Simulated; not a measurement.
# B2Rb6P4, PBE: a self-consistent calculation at fixed positions

Program: an electronic-structure code (development build), plane waves with its own PAW datasets. The cell is strained, with displaced atoms. It was generated, and needn't be a real material.

## Input

Lengths are in Å, energies in eV and positions fractional. Keys for the starting density, mixing and convergence are left out.

```yaml
crystal:
  lattice:
    - [4.491733, 4.496064, -0.131466]
    - [4.699644, -4.710823, 0.014712]
    - [3.292529, 0.06529, -8.76903]
  atoms:
    - { symbol: B, position: [0.219227, 0.782349, 0.754117] }
    - { symbol: B, position: [0.781602, 0.203669, 0.24584] }
    - { symbol: Rb, position: [0.151184, 0.840944, 0.249625] }
    - { symbol: Rb, position: [0.857721, 0.156793, 0.76627] }
    - { symbol: P, position: [0.089148, 0.657778, 0.636844] }
    - { symbol: P, position: [0.320989, 0.885845, 0.863227] }
    - { symbol: P, position: [0.877297, 0.322955, 0.350959] }
    - { symbol: P, position: [0.658896, 0.092538, 0.152201] }
    - { symbol: Rb, position: [0.35072, 0.241216, 0.473801] }
    - { symbol: Rb, position: [0.765819, 0.667594, 0.006351] }
    - { symbol: Rb, position: [0.654874, 0.766222, 0.509488] }
    - { symbol: Rb, position: [0.228309, 0.337379, 0.983729] }
kpoints:
  mp_grid: { grid: [3, 3, 2], shift: [0.0, 0.5, 0.5] }
magnetization:
  spin_polarized: false
scf:
  occupations: { method: fermi_dirac }
  lower_state_search: "off"
hamiltonian:
  pseudopotentials: { kind: paw }
  xc: pbe
basis:
  ecutwfc: 420
```

## Result

- Free energy: -22941.8719 eV per cell, -1911.8227 eV per atom (its zero depends on the PAW datasets)
- Energy extrapolated to zero smearing: -22941.8718 eV per cell
- Valence electrons: 80
- k-points at the start of the run: 9
- Spin: not polarised

Electrons near each atom are the smooth valence density's integral over a sphere (radii in Å: B 1.15, Rb 1.40, P 1.39). The spheres may overlap, only waves up to 11 Å⁻¹ are summed, and the values aren't ionic charges.

| Atom | Electrons |
|---|---|
| B 1 | 3.22 |
| B 2 | 3.59 |
| Rb 3 | 7.47 |
| Rb 4 | 7.47 |
| P 5 | 4.58 |
| P 6 | 4.91 |
| P 7 | 4.90 |
| P 8 | 4.94 |
| Rb 9 | 7.48 |
| Rb 10 | 7.48 |
| Rb 11 | 7.48 |
| Rb 12 | 7.47 |

Long-wave Fourier components of the smooth valence density, as its integral over the cell times exp(-iG·r), in electrons:

| h k l | d, Å | Re | Im |
|---|---|---|---|
| 0 0 1 | 8.723 | 0.92 | -0.90 |
| 0 1 0 | 6.441 | 5.57 | 0.40 |
| 1 0 0 | 6.100 | 5.64 | 0.41 |
| 0 1 1 | 5.944 | -4.55 | -1.26 |
| 1 0 1 | 5.828 | 6.73 | 1.29 |
| 0 1 -1 | 4.653 | 1.35 | 0.88 |
| 1 -1 0 | 4.598 | -1.56 | 0.50 |
| 1 1 1 | 4.551 | 1.55 | -1.06 |
| 1 0 -1 | 4.446 | 1.24 | -1.48 |
| 0 0 2 | 4.362 | 4.36 | 3.17 |
| 1 1 0 | 4.277 | -3.31 | 0.60 |
| 1 0 2 | 4.142 | -8.55 | -0.25 |
| 0 1 2 | 4.124 | -6.27 | 1.46 |
| 1 -1 1 | 4.124 | -6.53 | 1.43 |

This state isn't known to be the ground state.
